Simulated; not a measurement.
# LaB, PBE: a self-consistent calculation at fixed positions

Program: an electronic-structure code (development build), plane waves with its own PAW datasets. The system is an isolated atom, molecule or cluster in a periodic box.

## Input

Lengths are in Å, energies in eV and positions fractional. Keys for the starting density, mixing and convergence are left out.

```yaml
crystal:
  lattice:
    - [9.8412, 0.0, 0.0]
    - [0.0, 13.247692, 0.0]
    - [0.0, 0.0, 12.994538]
  atoms:
    - { symbol: La, position: [0.805786, 0.436626, 0.595058] }
    - { symbol: B, position: [0.829713, 0.585207, 0.740541] }
kpoints:
  mp_grid: { grid: [1, 1, 1], shift: [0.0, 0.0, 0.0] }
magnetization:
  spin_polarized: false
scf:
  occupations: { method: gaussian, width: 0.1429 }
  lower_state_search: "off"
hamiltonian:
  pseudopotentials: { kind: paw }
  xc: pbe
basis:
  ecutwfc: 420
```

## Result

- Free energy: -6397.4582 eV per cell, -3198.7291 eV per atom (its zero depends on the PAW datasets)
- Energy extrapolated to zero smearing: -6397.3437 eV per cell
- Valence electrons: 14
- k-points at the start of the run: 1
- Spin: not polarised

Electrons near each atom are the smooth valence density's integral over a sphere (radii in Å: La 1.40, B 1.15). The spheres may overlap, only waves up to 11 Å⁻¹ are summed, and the values aren't ionic charges.

| Atom | Electrons |
|---|---|
| La 1 | 8.14 |
| B 2 | 2.04 |

Long-wave Fourier components of the smooth valence density, as its integral over the cell times exp(-iG·r), in electrons:

| h k l | d, Å | Re | Im |
|---|---|---|---|
| 0 1 0 | 13.248 | -11.9 | -2.27 |
| 0 0 1 | 12.995 | -8.41 | 8.71 |
| 1 0 0 | 9.841 | 4.72 | 11.6 |
| 0 1 1 | 9.277 | 7.63 | -4.46 |
| 0 1 -1 | 9.277 | 6.80 | 10.4 |
| 1 1 0 | 7.900 | -2.03 | -10.4 |
| 1 -1 0 | 7.900 | -6.02 | -9.43 |
| 1 0 1 | 7.845 | -9.83 | -3.99 |
| 1 0 -1 | 7.845 | 4.60 | -10.2 |
| 1 1 1 | 6.750 | 5.87 | 4.82 |
| 1 1 -1 | 6.750 | -6.36 | 9.21 |
| 1 -1 1 | 6.750 | 11.0 | 2.15 |
| 1 -1 -1 | 6.750 | -1.45 | 8.35 |
| 0 2 0 | 6.624 | 7.09 | 3.58 |

This state isn't known to be the ground state.
